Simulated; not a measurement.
# Zn4Cr7AuO16, r2SCAN: a self-consistent calculation at fixed positions

Program: an electronic-structure code (development build), plane waves with its own PAW datasets. The cell is a crystal's, with a point defect. It was generated, and needn't be a real material.

## Input

Lengths are in Å, energies in eV and positions fractional. Keys for the starting density, mixing and convergence are left out.

```yaml
crystal:
  lattice:
    - [-4.226967, 0.057034, 4.141616]
    - [4.360932, -0.00605, 4.27558]
    - [-0.063083, 8.689876, 0.050984]
  atoms:
    - { symbol: Zn, position: [0.020014, 0.236243, 0.140216] }
    - { symbol: Zn, position: [0.49557, 0.746338, 0.637628] }
    - { symbol: Zn, position: [0.973401, 0.764041, 0.865077] }
    - { symbol: Zn, position: [0.521281, 0.241963, 0.394221] }
    - { symbol: Cr, position: [0.999892, 0.005952, 0.493838] }
    - { symbol: Cr, position: [0.490042, 0.502553, 0.997349] }
    - { symbol: Cr, position: [0.232414, 0.252329, 0.764603] }
    - { symbol: Cr, position: [0.762406, 0.749368, 0.250896] }
    - { symbol: Cr, position: [0.249141, 0.783743, 0.267921] }
    - { symbol: Cr, position: [0.758664, 0.266556, 0.752311] }
    - { symbol: Cr, position: [0.006511, 0.491775, 0.516033] }
    - { symbol: Au, position: [0.499682, 0.002091, 0.991337] }
    - { symbol: O, position: [0.994542, 0.529184, 0.251418] }
    - { symbol: O, position: [0.483091, 0.06199, 0.775217] }
    - { symbol: O, position: [0.287628, 0.753501, 0.017902] }
    - { symbol: O, position: [0.809097, 0.272359, 0.504191] }
    - { symbol: O, position: [0.287019, 0.22015, 0.986139] }
    - { symbol: O, position: [0.776986, 0.768701, 0.482914] }
    - { symbol: O, position: [0.980497, 0.053088, 0.70867] }
    - { symbol: O, position: [0.473764, 0.533416, 0.239008] }
    - { symbol: O, position: [0.233414, 0.739606, 0.500386] }
    - { symbol: O, position: [0.707071, 0.229465, 0.970269] }
    - { symbol: O, position: [0.025783, 0.454304, 0.734335] }
    - { symbol: O, position: [0.483865, 0.967381, 0.222939] }
    - { symbol: O, position: [0.000345, 0.979216, 0.27509] }
    - { symbol: O, position: [0.511507, 0.479797, 0.770224] }
    - { symbol: O, position: [0.213509, 0.259476, 0.517523] }
    - { symbol: O, position: [0.691389, 0.753415, 0.021591] }
kpoints:
  mp_grid: { grid: [3, 3, 2], shift: [0.0, 0.5, 0.0] }
magnetization:
  spin_polarized: false
scf:
  occupations: { method: fermi_dirac }
  lower_state_search: "off"
hamiltonian:
  pseudopotentials: { kind: paw }
  xc: r2scan
total_charge: 2
basis:
  ecutwfc: 500
```

## Result

- Free energy: -59255.1329 eV per cell, -2116.2547 eV per atom (its zero depends on the PAW datasets)
- Energy extrapolated to zero smearing: -59254.5783 eV per cell
- Valence electrons: 259
- k-points at the start of the run: 10
- Spin: not polarised

Electrons near each atom are the smooth valence density's integral over a sphere (radii in Å: Zn 1.40, Cr 1.40, Au 1.40, O 0.95). The spheres may overlap, only waves up to 11 Å⁻¹ are summed, and the values aren't ionic charges.

| Atom | Electrons |
|---|---|
| Zn 1 | 11.25 |
| Zn 2 | 11.27 |
| Zn 3 | 10.86 |
| Zn 4 | 11.08 |
| Cr 5 | 14.20 |
| Cr 6 | 13.79 |
| Cr 7 | 14.36 |
| Cr 8 | 13.70 |
| Cr 9 | 14.05 |
| Cr 10 | 14.16 |
| Cr 11 | 14.29 |
| Au 12 | 19.19 |
| O 13 | 5.63 |
| O 14 | 5.78 |
| O 15 | 5.69 |
| O 16 | 5.79 |
| O 17 | 5.83 |
| O 18 | 5.68 |
| O 19 | 5.76 |
| O 20 | 5.61 |
| O 21 | 5.68 |
| O 22 | 5.80 |
| O 23 | 5.82 |
| O 24 | 5.74 |
| O 25 | 5.80 |
| O 26 | 5.71 |
| O 27 | 5.72 |
| O 28 | 5.77 |

Long-wave Fourier components of the smooth valence density, as its integral over the cell times exp(-iG·r), in electrons:

| h k l | d, Å | Re | Im |
|---|---|---|---|
| 0 0 1 | 8.689 | 2.68 | 3.51 |
| 0 1 0 | 6.106 | 8.01 | -3.33 |
| 1 0 0 | 5.916 | -2.45 | -2.06 |
| 0 1 -1 | 5.000 | -24.9 | 6.16 |
| 0 1 1 | 4.992 | 36.9 | -5.08 |
| 1 0 1 | 4.934 | -40.1 | -2.19 |
| 1 0 -1 | 4.848 | -37.0 | 0.49 |
| 0 0 2 | 4.344 | 2.04 | 3.96 |
| 1 -1 0 | 4.292 | -0.96 | 4.09 |
| 1 1 0 | 4.207 | -3.73 | -6.45 |
| 1 -1 1 | 3.871 | -2.56 | -3.61 |
| 1 -1 -1 | 3.825 | 3.23 | -0.94 |
| 1 1 1 | 3.805 | -9.44 | -1.14 |
| 1 1 -1 | 3.768 | -7.73 | 2.45 |

This state isn't known to be the ground state.
